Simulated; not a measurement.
# CdCe, PBE +U with spin-orbit coupling: a self-consistent calculation at fixed positions

Program: an electronic-structure code (development build), plane waves with its own PAW datasets. The cell is a known structure type with other elements put in, at an estimated volume. It was generated, and needn't be a real material.

## Input

Lengths are in Å, energies in eV and positions fractional. Keys for the starting density, mixing and convergence are left out.

```yaml
crystal:
  lattice:
    - [3.849748, 0.0, 0.0]
    - [0.0, 3.849748, 0.0]
    - [0.0, 0.0, 3.849748]
  atoms:
    - { symbol: Cd, position: [0.0, 0.0, 0.0] }
    - { symbol: Ce, position: [0.5, 0.5, 0.5] }
kpoints:
  mp_grid: { grid: [5, 5, 5], shift: [0.5, 0.5, 0.5] }
magnetization:
  noncollinear: true
  spin_orbit: true
scf:
  occupations: { method: fermi_dirac, width: 0.0428 }
hamiltonian:
  pseudopotentials: { kind: paw_fr }
  xc: pbe
  hubbard:
    projectors: all-electron-ortho-atomic
    sites: [{ species: Ce, l: f, u_eff: 1.79 }]
basis:
  ecutwfc: 420
```

## Result

- Free energy: -14838.1208 eV per cell, -7419.0604 eV per atom (its zero depends on the PAW datasets)
- Energy extrapolated to zero smearing: -14838.0988 eV per cell
- Valence electrons: 32
- k-points at the start of the run: 10
- Spin: spinor wavefunctions, with every site's spin moment under 0.01 μB

Electrons near each atom are the smooth valence density's integral over a sphere (radii in Å: Cd 1.40, Ce 1.40). The spheres may overlap, only waves up to 11 Å⁻¹ are summed, and the values aren't ionic charges.

| Atom | Electrons |
|---|---|
| Cd 1 | 18.82 |
| Ce 2 | 9.28 |

Eigenvalues of the Hubbard occupation matrices (spin and orbital together):

- Ce 2 4f: 0.01 0.01 0.01 0.01 0.01 0.01 0.01 0.01 0.03 0.03 0.03 0.03 0.45 0.45

Long-wave Fourier components of the smooth valence density, as its integral over the cell times exp(-iG·r), in electrons:

| h k l | d, Å | Re | Im |
|---|---|---|---|
| 0 0 1 | 3.850 | 9.12 | 0.00 |
| 0 1 0 | 3.850 | 9.12 | 0.00 |
| 1 0 0 | 3.850 | 9.12 | 0.00 |
| 0 1 1 | 2.722 | 16.3 | 0.00 |
| 0 1 -1 | 2.722 | 16.3 | 0.00 |
| 1 0 1 | 2.722 | 16.3 | 0.00 |
| 1 0 -1 | 2.722 | 16.3 | 0.00 |
| 1 1 0 | 2.722 | 16.3 | 0.00 |
| 1 -1 0 | 2.722 | 16.3 | 0.00 |
| 1 1 1 | 2.223 | 7.99 | 0.00 |
| 1 1 -1 | 2.223 | 7.99 | 0.00 |
| 1 -1 1 | 2.223 | 7.99 | 0.00 |
| 1 -1 -1 | 2.223 | 7.99 | 0.00 |
| 0 0 2 | 1.925 | 10.1 | 0.00 |

A later search on this cell and these settings reached a state 296 meV per atom lower, so the state above isn't the ground state. An open f shell has many self-consistent states, and a run often ends in a higher one.
